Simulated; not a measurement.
# LuO3Co, a composed functional: a self-consistent calculation at fixed positions

Program: an electronic-structure code (development build), plane waves with its own PAW datasets. The cell is a known structure type with other elements put in, then strained and with its atoms displaced. It was generated, and needn't be a real material.

## Input

Lengths are in Å, energies in eV and positions fractional. Keys for the starting density, mixing and convergence are left out.

```yaml
crystal:
  lattice:
    - [3.683141, -0.034247, -0.087365]
    - [-0.034247, 3.674592, -0.074026]
    - [-0.087365, -0.074026, 3.521231]
  atoms:
    - { symbol: Lu, position: [0.998239, 0.014838, 0.991255], spin: 0.0 }
    - { symbol: O, position: [0.520256, 0.495279, 0.015123], spin: 0.0 }
    - { symbol: O, position: [0.00752, 0.520671, 0.482345], spin: 0.0 }
    - { symbol: O, position: [0.527901, 0.983629, 0.504426], spin: 0.0 }
    - { symbol: Co, position: [0.47143, 0.475129, 0.486694], spin: 3.0 }
kpoints:
  mp_grid: { grid: [5, 5, 5], shift: [0, 0, 0] }
magnetization:
  spin_polarized: true
scf:
  occupations: { method: fermi_dirac, width: 0.038 }
hamiltonian:
  pseudopotentials: { kind: paw }
  xc:
    exchange: pbe
    correlation: pbe
    exx: { coeff: 0.265, omega: 0.214 }
basis:
  ecutwfc: 420
```

## Result

- Free energy: -21560.5583 eV per cell, -4312.1117 eV per atom (its zero depends on the PAW datasets)
- Energy extrapolated to zero smearing: -21560.5583 eV per cell
- Valence electrons: 60
- k-points at the start of the run: 63
- Spin: collinear, with every site's spin moment under 0.01 μB

Electrons near each atom are the smooth valence density's integral over a sphere (radii in Å: Lu 1.40, O 0.95, Co 1.39). The spheres may overlap, only waves up to 11 Å⁻¹ are summed, and the values aren't ionic charges.

| Atom | Electrons |
|---|---|
| Lu 1 | 22.71 |
| O 2 | 5.92 |
| O 3 | 5.87 |
| O 4 | 5.83 |
| Co 5 | 19.21 |

Long-wave Fourier components of the smooth valence density, as the integral over the cell of the density times exp(-iG·r), in electrons:

| h k l | d, Å | Re | Im |
|---|---|---|---|
| 1 0 0 | 3.679 | 0.69 | -0.93 |
| 0 1 0 | 3.672 | 0.46 | -2.87 |
| 0 0 1 | 3.516 | 0.39 | -0.97 |
| 1 -1 0 | 2.626 | 23.3 | 2.08 |
| 1 0 -1 | 2.607 | 23.1 | 0.63 |
| 0 1 -1 | 2.594 | 22.8 | -3.50 |
| 1 1 0 | 2.573 | 22.3 | 3.17 |
| 0 1 1 | 2.488 | 22.1 | 1.98 |
| 1 0 1 | 2.482 | 22.0 | 3.76 |
| 1 1 -1 | 2.143 | 13.5 | -5.54 |
| 1 -1 -1 | 2.109 | 13.0 | 0.14 |
| 1 -1 1 | 2.099 | 12.6 | -0.18 |
| 1 1 1 | 2.016 | 13.1 | -5.43 |
| 2 0 0 | 1.840 | 27.5 | 1.52 |

This state isn't known to be the ground state. A hybrid can settle in a wrong state on a partly filled d or f shell, so these values are doubtful.
